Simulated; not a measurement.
# Bi2GdIS4, r2SCAN: a self-consistent calculation at fixed positions

Program: an electronic-structure code (development build), plane waves with its own PAW datasets. The cell is a known structure type with other elements put in, at an estimated volume. It was generated, and needn't be a real material.

## Input

Lengths are in Å, energies in eV and positions fractional. Keys for the starting density, mixing and convergence are left out.

```yaml
crystal:
  lattice:
    - [4.336424, 0.0, 0.0]
    - [0.0, 4.336424, 0.0]
    - [0.0, 0.0, 10.62717]
  atoms:
    - { symbol: Bi, position: [0.5, 0.5, 0.7414] }
    - { symbol: Bi, position: [0.5, 0.5, 0.2586] }
    - { symbol: Gd, position: [0.0, 0.0, 0.0], spin: 7.0 }
    - { symbol: I, position: [0.0, 0.0, 0.5] }
    - { symbol: S, position: [0.5, 0.0, 0.858] }
    - { symbol: S, position: [0.0, 0.5, 0.858] }
    - { symbol: S, position: [0.5, 0.0, 0.142] }
    - { symbol: S, position: [0.0, 0.5, 0.142] }
kpoints:
  mp_grid: { grid: [4, 4, 2], shift: [0.5, 0.5, 0.5] }
magnetization:
  spin_polarized: true
scf:
  occupations: { method: fermi_dirac, width: 0.1419 }
hamiltonian:
  pseudopotentials: { kind: paw }
  xc: r2scan
basis:
  ecutwfc: 500
```

## Result

- Free energy: -45324.0655 eV per cell, -5665.5082 eV per atom (its zero depends on the PAW datasets)
- Energy extrapolated to zero smearing: -45324.0421 eV per cell
- Valence electrons: 89
- k-points at the start of the run: 3
- Spin: collinear
- Total spin moment of the cell: about 7.0 μB

Electrons near each atom are the smooth valence density's integral over a sphere (radii in Å: Bi 1.40, Gd 1.40, I 1.40, S 1.32). The spheres may overlap, only waves up to 11 Å⁻¹ are summed, and the values aren't ionic charges. The spin moments are the program's own, from other spheres that don't overlap.

| Atom | Electrons | Spin moment, μB |
|---|---|---|
| Bi 1 | 12.87 | 0.01 |
| Bi 2 | 12.87 | 0.01 |
| Gd 3 | 16.02 | 6.90 |
| I 4 | 15.05 | 0.00 |
| S 5 | 5.69 | -0.02 |
| S 6 | 5.69 | -0.02 |
| S 7 | 5.69 | -0.02 |
| S 8 | 5.69 | -0.02 |

Long-wave Fourier components of the smooth valence density, as its integral over the cell times exp(-iG·r), in electrons:

| h k l | d, Å | Re | Im |
|---|---|---|---|
| 0 0 1 | 10.627 | 13.3 | 0.00 |
| 0 0 2 | 5.314 | 1.55 | 0.00 |
| 0 1 0 | 4.336 | 5.43 | 0.00 |
| 1 0 0 | 4.336 | 5.43 | 0.00 |
| 0 1 1 | 4.015 | 1.53 | 0.00 |
| 0 1 -1 | 4.015 | 1.53 | 0.00 |
| 1 0 1 | 4.015 | 1.53 | 0.00 |
| 1 0 -1 | 4.015 | 1.53 | 0.00 |
| 0 0 3 | 3.542 | -9.02 | 0.00 |
| 0 1 2 | 3.360 | 39.9 | 0.00 |
| 0 1 -2 | 3.360 | 39.9 | 0.00 |
| 1 0 2 | 3.360 | 39.9 | 0.00 |
| 1 0 -2 | 3.360 | 39.9 | 0.00 |
| 1 1 0 | 3.066 | 25.7 | 0.00 |

This state isn't known to be the ground state.
